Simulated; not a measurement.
# Si2CSb6, r2SCAN: a self-consistent calculation at fixed positions

Program: an electronic-structure code (development build), plane waves with its own PAW datasets. The cell is a stack of two films. It was generated, and needn't be a real material.

## Input

Lengths are in Å, energies in eV and positions fractional. Keys for the starting density, mixing and convergence are left out.

```yaml
crystal:
  lattice:
    - [5.39301, -0.000586, 0.047048]
    - [-0.000327, 2.970542, 0.030267]
    - [0.110877, 0.127827, 12.629896]
  atoms:
    - { symbol: Si, position: [0.946146, 0.539565, 0.134804] }
    - { symbol: Si, position: [0.346156, 0.526803, 0.136229] }
    - { symbol: C, position: [0.637272, 0.034827, 0.042913] }
    - { symbol: Sb, position: [0.551811, 0.488031, 0.372836] }
    - { symbol: Sb, position: [0.552667, 0.976194, 0.626815] }
    - { symbol: Sb, position: [0.541138, 0.466888, 0.884718] }
    - { symbol: Sb, position: [0.043923, 0.980093, 0.284062] }
    - { symbol: Sb, position: [0.035581, 0.475065, 0.540901] }
    - { symbol: Sb, position: [0.042469, 0.970496, 0.796941] }
kpoints:
  mp_grid: { grid: [4, 6, 2], shift: [0.0, 0.5, 0.5] }
magnetization:
  spin_polarized: false
scf:
  occupations: { method: fermi_dirac }
  lower_state_search: "off"
hamiltonian:
  pseudopotentials: { kind: paw }
  xc: r2scan
basis:
  ecutwfc: 500
```

## Result

- Free energy: -40514.9185 eV per cell, -4501.6576 eV per atom (its zero depends on the PAW datasets)
- Energy extrapolated to zero smearing: -40514.8408 eV per cell
- Valence electrons: 102
- k-points at the start of the run: 24
- Spin: not polarised

Electrons near each atom are the smooth valence density's integral over a sphere (radii in Å: Si 1.40, C 1.06, Sb 1.40). The spheres may overlap, only waves up to 11 Å⁻¹ are summed, and the values aren't ionic charges.

| Atom | Electrons |
|---|---|
| Si 1 | 3.60 |
| Si 2 | 3.29 |
| C 3 | 3.32 |
| Sb 4 | 13.02 |
| Sb 5 | 13.02 |
| Sb 6 | 13.01 |
| Sb 7 | 13.35 |
| Sb 8 | 13.01 |
| Sb 9 | 13.00 |

Long-wave Fourier components of the smooth valence density, as its integral over the cell times exp(-iG·r), in electrons:

| h k l | d, Å | Re | Im |
|---|---|---|---|
| 0 0 1 | 12.627 | -13.6 | 6.30 |
| 0 0 2 | 6.313 | -8.11 | 11.4 |
| 1 0 0 | 5.392 | -0.62 | 3.01 |
| 1 0 1 | 4.991 | -6.44 | -4.15 |
| 1 0 -1 | 4.928 | -2.77 | 5.82 |
| 0 0 3 | 4.209 | -1.24 | 14.3 |
| 1 0 2 | 4.136 | -12.5 | -0.01 |
| 1 0 -2 | 4.065 | -10.6 | 10.5 |
| 1 0 3 | 3.346 | -17.0 | 8.29 |
| 1 0 -3 | 3.290 | -18.7 | 5.62 |
| 0 0 4 | 3.157 | -14.1 | -22.6 |
| 0 1 0 | 2.970 | 0.32 | 0.12 |
| 0 1 1 | 2.904 | 3.32 | 4.61 |
| 0 1 -1 | 2.878 | 3.61 | -5.42 |

This state isn't known to be the ground state.
